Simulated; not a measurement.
# Co4Ga12, r2SCAN: a self-consistent calculation at fixed positions

Program: an electronic-structure code (development build), plane waves with its own PAW datasets. The cell is strained, with displaced atoms. It was generated, and needn't be a real material.

## Input

Lengths are in Å, energies in eV and positions fractional. Keys for the starting density, mixing and convergence are left out.

```yaml
crystal:
  lattice:
    - [6.377686, 0.024186, 0.023345]
    - [0.024186, 6.436257, 0.011889]
    - [0.023345, 0.011889, 6.39956]
  atoms:
    - { symbol: Co, position: [0.365809, 0.148276, 0.239861] }
    - { symbol: Co, position: [0.166028, 0.649273, 0.75139] }
    - { symbol: Co, position: [0.642565, 0.864474, 0.256682] }
    - { symbol: Co, position: [0.861758, 0.354161, 0.755991] }
    - { symbol: Ga, position: [0.996702, 0.001734, 0.233821] }
    - { symbol: Ga, position: [0.998046, 0.013084, 0.757544] }
    - { symbol: Ga, position: [0.503128, 0.509305, 0.754422] }
    - { symbol: Ga, position: [0.502069, 0.503216, 0.238142] }
    - { symbol: Ga, position: [0.153431, 0.350543, 0.991684] }
    - { symbol: Ga, position: [0.356292, 0.859228, 0.001446] }
    - { symbol: Ga, position: [0.837539, 0.653834, 0.007503] }
    - { symbol: Ga, position: [0.65537, 0.174395, 0.992162] }
    - { symbol: Ga, position: [0.355618, 0.83972, 0.498183] }
    - { symbol: Ga, position: [0.167818, 0.337823, 0.491452] }
    - { symbol: Ga, position: [0.660687, 0.152304, 0.505529] }
    - { symbol: Ga, position: [0.864474, 0.663328, 0.491594] }
kpoints:
  mp_grid: { grid: [3, 3, 3], shift: [0.5, 0.5, 0.0] }
magnetization:
  spin_polarized: false
scf:
  occupations: { method: fermi_dirac, width: 0.0172 }
  lower_state_search: "off"
hamiltonian:
  pseudopotentials: { kind: paw }
  xc: r2scan
basis:
  ecutwfc: 500
```

## Result

- Free energy: -66011.1831 eV per cell, -4125.6989 eV per atom (its zero depends on the PAW datasets)
- Energy extrapolated to zero smearing: -66011.1779 eV per cell
- Valence electrons: 224
- k-points at the start of the run: 14
- Spin: not polarised

Electrons near each atom are the smooth valence density's integral over a sphere (radii in Å: Co 1.39, Ga 1.40). The spheres may overlap, only waves up to 11 Å⁻¹ are summed, and the values aren't ionic charges.

| Atom | Electrons |
|---|---|
| Co 1 | 17.07 |
| Co 2 | 16.99 |
| Co 3 | 17.10 |
| Co 4 | 17.07 |
| Ga 5 | 11.96 |
| Ga 6 | 11.99 |
| Ga 7 | 12.06 |
| Ga 8 | 12.01 |
| Ga 9 | 12.08 |
| Ga 10 | 12.08 |
| Ga 11 | 12.00 |
| Ga 12 | 12.13 |
| Ga 13 | 12.08 |
| Ga 14 | 11.98 |
| Ga 15 | 12.02 |
| Ga 16 | 11.97 |

Long-wave Fourier components of the smooth valence density, as its integral over the cell times exp(-iG·r), in electrons:

| h k l | d, Å | Re | Im |
|---|---|---|---|
| 0 1 0 | 6.436 | 0.86 | -1.56 |
| 0 0 1 | 6.399 | 4.03 | -0.34 |
| 1 0 0 | 6.377 | -3.20 | -0.11 |
| 1 1 0 | 4.547 | -5.04 | -0.12 |
| 0 1 1 | 4.546 | 0.02 | -38.6 |
| 1 0 1 | 4.534 | 1.64 | 35.8 |
| 0 1 -1 | 4.530 | -2.48 | 32.5 |
| 1 -1 0 | 4.513 | -7.49 | 3.88 |
| 1 0 -1 | 4.501 | -2.20 | -34.5 |
| 1 1 1 | 3.720 | 5.03 | 34.1 |
| 1 1 -1 | 3.693 | -1.09 | -41.3 |
| 1 -1 1 | 3.693 | -2.49 | -37.2 |
| 1 -1 -1 | 3.684 | 5.34 | 30.9 |
| 0 2 0 | 3.218 | -4.93 | -1.16 |

This state isn't known to be the ground state.
